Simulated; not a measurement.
# Pd2, r2SCAN: a self-consistent calculation at fixed positions

Program: an electronic-structure code (development build), plane waves with its own PAW datasets. The cell is a slab in vacuum. It was generated, and needn't be a real material.

## Input

Lengths are in Å, energies in eV and positions fractional. Keys for the starting density, mixing and convergence are left out.

```yaml
crystal:
  lattice:
    - [2.663513, 0.0, 0.0]
    - [1.379944, -2.389973, 0.0]
    - [0.0, 0.0, 17.155205]
  atoms:
    - { symbol: Pd, position: [0.15026, 0.164611, 0.068417] }
    - { symbol: Pd, position: [0.468348, 0.488729, 0.204797] }
kpoints:
  mp_grid: { grid: [8, 7, 1], shift: [0.5, 0.5, 0.0] }
magnetization:
  spin_polarized: false
scf:
  occupations: { method: fermi_dirac }
  lower_state_search: "off"
hamiltonian:
  pseudopotentials: { kind: paw }
  xc: r2scan
basis:
  ecutwfc: 500
```

## Result

- Free energy: -13970.3127 eV per cell, -6985.1564 eV per atom (its zero depends on the PAW datasets)
- Energy extrapolated to zero smearing: -13970.2560 eV per cell
- Valence electrons: 36
- k-points at the start of the run: 28
- Spin: not polarised

Electrons near each atom are the smooth valence density's integral over a sphere (radii in Å: Pd 1.40). The spheres may overlap, only waves up to 11 Å⁻¹ are summed, and the values aren't ionic charges.

| Atom | Electrons |
|---|---|
| Pd 1 | 17.25 |
| Pd 2 | 17.25 |

Long-wave Fourier components of the smooth valence density, as its integral over the cell times exp(-iG·r), in electrons:

| h k l | d, Å | Re | Im |
|---|---|---|---|
| 0 0 1 | 17.155 | 21.1 | -24.4 |
| 0 0 2 | 8.578 | -3.23 | -22.0 |
| 0 0 3 | 5.718 | -7.54 | -4.80 |
| 0 0 4 | 4.289 | 3.86 | -1.16 |
| 0 0 5 | 3.431 | 5.63 | -12.6 |
| 0 0 6 | 2.859 | -7.97 | -17.0 |
| 0 0 7 | 2.451 | -18.4 | -5.18 |
| 0 1 0 | 2.390 | -4.56 | -8.72 |
| 0 1 1 | 2.367 | -2.27 | -0.53 |
| 0 1 -1 | 2.367 | 5.67 | -14.3 |
| 1 1 0 | 2.346 | 5.20 | -5.98 |
| 1 1 1 | 2.325 | -1.97 | -13.8 |
| 1 1 -1 | 2.325 | 0.36 | 0.00 |
| 1 0 0 | 2.307 | -3.54 | -9.06 |

This state isn't known to be the ground state.
